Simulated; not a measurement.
# SiPGa, r2SCAN: a self-consistent calculation at fixed positions

Program: an electronic-structure code (development build), plane waves with its own PAW datasets. The cell is a known structure type with other elements put in, then strained and with its atoms displaced. It was generated, and needn't be a real material.

## Input

Lengths are in Å, energies in eV and positions fractional. Keys for the starting density, mixing and convergence are left out.

```yaml
crystal:
  lattice:
    - [0.039342, 3.274354, 3.299909]
    - [3.289454, 0.062204, 3.277047]
    - [3.32158, 3.283618, 0.030078]
  atoms:
    - { symbol: Si, position: [0.517334, 0.444296, 0.492687] }
    - { symbol: P, position: [0.925872, 0.026679, 0.08854] }
    - { symbol: Ga, position: [0.191108, 0.213959, 0.374346] }
kpoints:
  mp_grid: { grid: [5, 5, 5], shift: [0.0, 0.0, 0.5] }
magnetization:
  spin_polarized: false
scf:
  occupations: { method: fermi_dirac }
  lower_state_search: "off"
hamiltonian:
  pseudopotentials: { kind: paw }
  xc: r2scan
basis:
  ecutwfc: 500
```

## Result

- Free energy: -5186.1480 eV per cell, -1728.7160 eV per atom (its zero depends on the PAW datasets)
- Energy extrapolated to zero smearing: -5186.1209 eV per cell
- Valence electrons: 22
- k-points at the start of the run: 63
- Spin: not polarised

Electrons near each atom are the smooth valence density's integral over a sphere (radii in Å: Si 1.40, P 1.39, Ga 1.40). The spheres may overlap, only waves up to 11 Å⁻¹ are summed, and the values aren't ionic charges.

| Atom | Electrons |
|---|---|
| Si 1 | 2.88 |
| P 2 | 4.09 |
| Ga 3 | 11.84 |

Long-wave Fourier components of the smooth valence density, as its integral over the cell times exp(-iG·r), in electrons:

| h k l | d, Å | Re | Im |
|---|---|---|---|
| 1 1 1 | 3.825 | 2.76 | 8.81 |
| 0 0 1 | 3.779 | -6.62 | -8.58 |
| 1 0 0 | 3.764 | 4.29 | -8.04 |
| 0 1 0 | 3.729 | 3.18 | -10.8 |
| 0 1 1 | 3.285 | -5.32 | 4.10 |
| 1 1 0 | 3.273 | -4.68 | -4.43 |
| 1 0 1 | 3.247 | -5.43 | 3.51 |
| 1 1 2 | 2.335 | 5.23 | -6.87 |
| 2 1 1 | 2.324 | 8.45 | 1.60 |
| 1 2 1 | 2.321 | 8.59 | 0.17 |
| 1 0 -1 | 2.317 | 3.79 | 7.66 |
| 0 1 -1 | 2.287 | 5.03 | 6.88 |
| 1 -1 0 | 2.285 | 8.29 | 1.40 |
| 1 2 2 | 1.994 | -4.54 | -5.24 |

This state isn't known to be the ground state.
